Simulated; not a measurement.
# Ca3CoO, r2SCAN50: a self-consistent calculation at fixed positions

Program: an electronic-structure code (development build), plane waves with its own PAW datasets. The cell is a known structure type with other elements put in, at an estimated volume. It was generated, and needn't be a real material.

## Input

Lengths are in Å, energies in eV and positions fractional. Keys for the starting density, mixing and convergence are left out.

```yaml
crystal:
  lattice:
    - [4.56203448, 0.0, 0.0]
    - [0.0, 4.56203448, 0.0]
    - [0.0, 0.0, 4.56203448]
  atoms:
    - { symbol: Ca, position: [0.0, 0.5, 0.5] }
    - { symbol: Ca, position: [0.5, 0.0, 0.5] }
    - { symbol: Ca, position: [0.5, 0.5, 0.0] }
    - { symbol: Co, position: [0.0, 0.0, 0.0], spin: 3.0 }
    - { symbol: O, position: [0.5, 0.5, 0.5] }
kpoints:
  mp_grid: { grid: [2, 2, 2], shift: [0, 0, 0] }
magnetization:
  spin_polarized: true
scf:
  occupations: { method: gaussian, width: 0.0137 }
hamiltonian:
  pseudopotentials: { kind: paw }
  xc: r2scan50
basis:
  ecutwfc: 500
```

## Result

The hybrid ran on the mesh above. Its free energy and density were then corrected to a 4×4×4 mesh, by adding the change that an r2SCAN run showed between the two meshes.

- Free energy: -11161.8583 eV per cell, -2232.3717 eV per atom (its zero depends on the PAW datasets)
- Valence electrons: 53
- Spin: collinear
- Total spin moment of the cell: about 1.5 μB

Electrons near each atom are the smooth valence density's integral over a sphere (radii in Å: Ca 1.40, Co 1.39, O 0.95). The spheres may overlap, only waves up to 11 Å⁻¹ are summed, and the values aren't ionic charges. The spin moments are the program's own, from other spheres that don't overlap.

| Atom | Electrons | Spin moment, μB |
|---|---|---|
| Ca 1 | 8.61 | -0.03 |
| Ca 2 | 8.61 | -0.03 |
| Ca 3 | 8.61 | -0.03 |
| Co 4 | 16.21 | 2.01 |
| O 5 | 5.85 | 0.00 |

Long-wave Fourier components of the smooth valence density, as its integral over the cell times exp(-iG·r), in electrons:

| h k l | d, Å | Re | Im |
|---|---|---|---|
| 0 0 1 | 4.562 | 2.09 | 0.00 |
| 0 1 0 | 4.562 | 2.12 | 0.00 |
| 1 0 0 | 4.562 | 2.12 | 0.00 |
| 0 1 1 | 3.226 | 12.0 | 0.00 |
| 0 1 -1 | 3.226 | 11.9 | 0.00 |
| 1 0 1 | 3.226 | 12.0 | 0.00 |
| 1 0 -1 | 3.226 | 11.9 | 0.00 |
| 1 1 0 | 3.226 | 11.9 | 0.00 |
| 1 -1 0 | 3.226 | 12.0 | 0.00 |
| 1 1 1 | 2.634 | 22.3 | 0.00 |
| 1 1 -1 | 2.634 | 22.3 | 0.00 |
| 1 -1 1 | 2.634 | 22.3 | 0.00 |
| 1 -1 -1 | 2.634 | 22.3 | 0.00 |
| 0 0 2 | 2.281 | 27.3 | 0.00 |

This state isn't known to be the ground state. A hybrid can settle in a wrong state on a partly filled d or f shell, so these values are doubtful.
